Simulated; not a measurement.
# Na6O5Pb, a composed functional: a self-consistent calculation at fixed positions

Program: an electronic-structure code (development build), plane waves with its own PAW datasets. The cell is a known structure type with other elements put in, at an estimated volume, with no exact symmetry. It was generated, and needn't be a real material.

## Input

Lengths are in Å, energies in eV and positions fractional. Keys for the starting density, mixing and convergence are left out.

```yaml
crystal:
  lattice:
    - [-0.03074125, -0.06735012, 5.79497309]
    - [3.82001253, -3.94073614, 2.92292814]
    - [3.91666315, 4.00664551, -2.96565457]
  atoms:
    - { symbol: Na, position: [0.275154, 0.021816, 0.590208] }
    - { symbol: Na, position: [0.274176, 0.448925, 0.004407] }
    - { symbol: Na, position: [0.642575, 0.025492, 0.439446] }
    - { symbol: Na, position: [0.667981, 0.586873, 0.982623] }
    - { symbol: O, position: [0.036721, 0.220855, 0.309329] }
    - { symbol: O, position: [0.292391, 0.774519, 0.269225] }
    - { symbol: O, position: [0.970892, 0.724798, 0.701327] }
    - { symbol: O, position: [0.729253, 0.297662, 0.705211] }
    - { symbol: O, position: [0.432979, 0.034976, 0.989466] }
    - { symbol: Na, position: [0.741139, 0.488745, 0.510747] }
    - { symbol: Na, position: [0.234069, 0.519376, 0.495688] }
    - { symbol: Pb, position: [0.087825, 0.010642, 0.036828] }
kpoints:
  mp_grid: { grid: [4, 4, 3], shift: [0.0, 0.0, 0.5] }
magnetization:
  spin_polarized: false
scf:
  occupations: { method: fermi_dirac }
  lower_state_search: "off"
hamiltonian:
  pseudopotentials: { kind: paw }
  xc:
    exchange: { pbe: { weight: 1.0, kappa: 0.803, mu: 0.1364 } }
    correlation: lyp
basis:
  ecutwfc: 420
```

## Result

- Free energy: -23414.4430 eV per cell, -1951.2036 eV per atom (its zero depends on the PAW datasets)
- Energy extrapolated to zero smearing: -23414.4426 eV per cell
- Valence electrons: 98
- k-points at the start of the run: 26
- Spin: not polarised

Electrons near each atom are the smooth valence density's integral over a sphere (radii in Å: Na 1.40, O 0.95, Pb 1.40). The spheres may overlap, only waves up to 11 Å⁻¹ are summed, and the values aren't ionic charges.

| Atom | Electrons |
|---|---|
| Na 1 | 8.80 |
| Na 2 | 8.47 |
| Na 3 | 8.54 |
| Na 4 | 8.37 |
| O 5 | 5.71 |
| O 6 | 5.75 |
| O 7 | 5.55 |
| O 8 | 5.59 |
| O 9 | 5.54 |
| Na 10 | 8.82 |
| Na 11 | 8.48 |
| Pb 12 | 12.54 |

Long-wave Fourier components of the smooth valence density, as the integral over the cell of the density times exp(-iG·r), in electrons:

| h k l | d, Å | Re | Im |
|---|---|---|---|
| 0 0 1 | 5.566 | -3.73 | 0.24 |
| 0 1 0 | 5.474 | 1.59 | -2.15 |
| 1 1 -1 | 4.720 | 8.68 | -2.81 |
| 1 0 -1 | 4.661 | 9.62 | -7.79 |
| 1 0 0 | 4.616 | 1.77 | -10.1 |
| 1 1 0 | 4.614 | 4.92 | -11.2 |
| 0 1 -1 | 3.939 | 3.17 | 7.71 |
| 0 1 1 | 3.868 | 2.76 | -2.95 |
| 1 1 -2 | 3.052 | -3.82 | 3.81 |
| 1 0 -2 | 3.019 | -4.48 | 0.53 |
| 1 2 -1 | 3.009 | 5.14 | 2.17 |
| 1 0 1 | 2.983 | -7.75 | -6.65 |
| 1 1 1 | 2.967 | -0.73 | -6.83 |
| 1 -1 0 | 2.966 | -1.76 | -7.52 |

This state isn't known to be the ground state.
